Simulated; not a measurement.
# Ni2Te2, PBE with spin-orbit coupling: a self-consistent calculation at fixed positions

Program: an electronic-structure code (development build), plane waves with its own PAW datasets. The cell is a known structure type with other elements put in, at an estimated volume. It was generated, and needn't be a real material.

## Input

Lengths are in Å, energies in eV and positions fractional. Keys for the starting density, mixing and convergence are left out.

```yaml
crystal:
  lattice:
    - [4.402767, 0.0, 0.0]
    - [-2.201384, 3.812913, 0.0]
    - [0.0, 0.0, 7.171468]
  atoms:
    - { symbol: Ni, position: [0.3333, 0.6667, 0.0] }
    - { symbol: Ni, position: [0.6666, 0.3333, 0.5] }
    - { symbol: Te, position: [0.3333, 0.6667, 0.37] }
    - { symbol: Te, position: [0.6666, 0.3333, 0.87] }
kpoints:
  mp_grid: { grid: [5, 5, 3], shift: [0.0, 0.0, 0.0] }
magnetization:
  noncollinear: true
  spin_orbit: true
scf:
  occupations: { method: cold, width: 0.2962 }
hamiltonian:
  pseudopotentials: { kind: paw_fr }
  xc: pbe
basis:
  ecutwfc: 420
```

## Result

- Free energy: -25644.5862 eV per cell, -6411.1466 eV per atom (its zero depends on the PAW datasets)
- Energy extrapolated to zero smearing: -25644.6007 eV per cell
- Valence electrons: 68
- k-points at the start of the run: 18
- Spin: spinor wavefunctions, with every site's spin moment under 0.01 μB

Electrons near each atom are the smooth valence density's integral over a sphere (radii in Å: Ni 1.38, Te 1.40). The spheres may overlap, only waves up to 11 Å⁻¹ are summed, and the values aren't ionic charges.

| Atom | Electrons |
|---|---|
| Ni 1 | 17.27 |
| Ni 2 | 17.27 |
| Te 3 | 13.99 |
| Te 4 | 13.99 |

Long-wave Fourier components of the smooth valence density, as the integral over the cell of the density times exp(-iG·r), in electrons:

| h k l | d, Å | Re | Im |
|---|---|---|---|
| 0 1 0 | 3.813 | -26.1 | 0.00 |
| 1 0 0 | 3.813 | -26.1 | -0.01 |
| 1 -1 0 | 3.813 | -26.1 | -0.01 |
| 0 0 2 | 3.586 | 27.9 | 21.4 |
| 0 1 1 | 3.367 | 12.9 | 12.6 |
| 0 1 -1 | 3.367 | -12.9 | 12.6 |
| 1 0 1 | 3.367 | -12.9 | -12.6 |
| 1 0 -1 | 3.367 | 12.9 | -12.6 |
| 1 -1 1 | 3.367 | 12.9 | 12.6 |
| 1 -1 -1 | 3.367 | -12.9 | 12.6 |
| 0 1 2 | 2.612 | -12.1 | -8.18 |
| 0 1 -2 | 2.612 | -12.1 | 8.18 |
| 1 0 2 | 2.612 | -12.1 | -8.18 |
| 1 0 -2 | 2.612 | -12.1 | 8.18 |

This state isn't known to be the ground state.
